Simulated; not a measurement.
# B3BiO6, a composed functional: a self-consistent calculation at fixed positions

Program: an electronic-structure code (development build), plane waves with its own PAW datasets. The cell is strained, with displaced atoms. It was generated, and needn't be a real material.

## Input

Lengths are in Å, energies in eV and positions fractional. Keys for the starting density, mixing and convergence are left out.

```yaml
crystal:
  lattice:
    - [3.604576, 2.434882, -0.002193]
    - [3.592928, -2.418282, 0.007237]
    - [1.767948, 0.015926, -6.219637]
  atoms:
    - { symbol: B, position: [0.679067, 0.30827, 0.512067] }
    - { symbol: B, position: [0.287592, 0.252635, 0.308052] }
    - { symbol: B, position: [0.820826, 0.699528, 0.696631] }
    - { symbol: Bi, position: [0.008046, 0.017375, 0.010474] }
    - { symbol: O, position: [0.424096, 0.256216, 0.479529] }
    - { symbol: O, position: [0.670538, 0.615689, 0.574362] }
    - { symbol: O, position: [0.505327, 0.117968, 0.114399] }
    - { symbol: O, position: [0.858275, 0.52727, 0.88407] }
    - { symbol: O, position: [0.772344, 0.022943, 0.694478] }
    - { symbol: O, position: [0.007736, 0.213181, 0.290416] }
kpoints:
  mp_grid: { grid: [3, 3, 2], shift: [0, 0, 0] }
magnetization:
  spin_polarized: false
scf:
  occupations: { method: cold, width: 0.1906 }
hamiltonian:
  pseudopotentials: { kind: paw }
  xc: { exchange: pbesol, correlation: pbesol, exx: { coeff: 0.367 } }
basis:
  ecutwfc: 420
```

## Result

The hybrid ran on the mesh above. Its free energy and density were then corrected to a 5×5×3 mesh, by adding the change that a PBEsol run showed between the two meshes.

- Free energy: -16154.2130 eV per cell, -1615.4213 eV per atom (its zero depends on the PAW datasets)
- Valence electrons: 60
- k-points at the start of the run: 10
- Spin: not polarised

Electrons near each atom are the smooth valence density's integral over a sphere (radii in Å: B 1.15, Bi 1.40, O 0.95). The spheres may overlap, only waves up to 11 Å⁻¹ are summed, and the values aren't ionic charges.

| Atom | Electrons |
|---|---|
| B 1 | 5.11 |
| B 2 | 5.14 |
| B 3 | 6.23 |
| Bi 4 | 12.83 |
| O 5 | 6.17 |
| O 6 | 6.09 |
| O 7 | 5.88 |
| O 8 | 6.03 |
| O 9 | 6.07 |
| O 10 | 6.01 |

Long-wave Fourier components of the smooth valence density, as the integral over the cell of the density times exp(-iG·r), in electrons:

| h k l | d, Å | Re | Im |
|---|---|---|---|
| 0 0 1 | 6.221 | 3.03 | 1.20 |
| 1 0 0 | 3.981 | 6.28 | 12.1 |
| 0 1 0 | 3.968 | 9.67 | -12.6 |
| 1 0 1 | 3.627 | 1.03 | -0.99 |
| 0 1 1 | 3.605 | -1.18 | -2.95 |
| 1 1 0 | 3.462 | -0.74 | -1.11 |
| 1 1 1 | 3.452 | 3.40 | -2.44 |
| 0 1 -1 | 3.135 | 19.7 | 6.34 |
| 1 0 -1 | 3.133 | 23.2 | -2.69 |
| 0 0 2 | 3.110 | 8.28 | -4.44 |
| 1 1 -1 | 2.726 | 5.76 | -1.26 |
| 1 1 2 | 2.710 | 10.4 | -0.73 |
| 1 0 2 | 2.667 | 1.41 | 5.86 |
| 0 1 2 | 2.653 | 2.88 | -7.67 |

This state isn't known to be the ground state.
